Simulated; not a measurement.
# K2Na2Se2, HSE06: a self-consistent calculation at fixed positions

Program: an electronic-structure code (development build), plane waves with its own PAW datasets. The cell is a known structure type with other elements put in, then strained and with its atoms displaced. It was generated, and needn't be a real material.

## Input

Lengths are in Å, energies in eV and positions fractional. Keys for the starting density, mixing and convergence are left out.

```yaml
crystal:
  lattice:
    - [4.591003, 0.002624, 0.006571]
    - [0.002624, 4.625373, 0.000443]
    - [0.010578, 0.000714, 7.437998]
  atoms:
    - { symbol: K, position: [0.017409, 0.503595, 0.644633] }
    - { symbol: K, position: [0.508021, 0.978877, 0.333365] }
    - { symbol: Na, position: [0.007497, 0.015886, 0.988063] }
    - { symbol: Na, position: [0.493805, 0.502502, 0.009204] }
    - { symbol: Se, position: [0.033994, 0.489736, 0.204012] }
    - { symbol: Se, position: [0.476717, 0.040118, 0.79093] }
kpoints:
  mp_grid: { grid: [2, 2, 1], shift: [0, 0, 0] }
magnetization:
  spin_polarized: false
scf:
  occupations: { method: fermi_dirac }
hamiltonian:
  pseudopotentials: { kind: paw }
  xc: hse06
basis:
  ecutwfc: 420
```

## Result

The hybrid ran on the mesh above. Its free energy and density were then corrected to a 4×4×3 mesh, by adding the change that a PBE run showed between the two meshes.

- Free energy: -16998.2114 eV per cell, -2833.0352 eV per atom (its zero depends on the PAW datasets)
- Valence electrons: 68
- k-points at the start of the run: 4
- Spin: not polarised

Electrons near each atom are the smooth valence density's integral over a sphere (radii in Å: K 1.40, Na 1.40, Se 1.40). The spheres may overlap, only waves up to 11 Å⁻¹ are summed, and the values aren't ionic charges.

| Atom | Electrons |
|---|---|
| K 1 | 7.85 |
| K 2 | 7.84 |
| Na 3 | 8.45 |
| Na 4 | 8.48 |
| Se 5 | 15.13 |
| Se 6 | 15.11 |

Long-wave Fourier components of the smooth valence density, as the integral over the cell of the density times exp(-iG·r), in electrons:

| h k l | d, Å | Re | Im |
|---|---|---|---|
| 0 0 1 | 7.438 | 16.1 | -0.33 |
| 0 1 0 | 4.625 | -0.50 | -3.91 |
| 1 0 0 | 4.591 | -0.19 | -5.95 |
| 0 1 1 | 3.928 | 3.16 | 12.9 |
| 0 1 -1 | 3.928 | -2.75 | -17.3 |
| 1 0 1 | 3.912 | -0.35 | -14.7 |
| 1 0 -1 | 3.902 | -0.36 | 11.5 |
| 0 0 2 | 3.719 | -11.5 | -1.05 |
| 1 1 0 | 3.260 | -20.0 | 2.36 |
| 1 -1 0 | 3.257 | -18.7 | 0.88 |
| 1 1 1 | 2.988 | 12.6 | 0.10 |
| 1 -1 1 | 2.985 | 20.7 | 0.55 |
| 1 1 -1 | 2.984 | 13.3 | -0.64 |
| 1 -1 -1 | 2.981 | 5.91 | -1.02 |

This state isn't known to be the ground state.
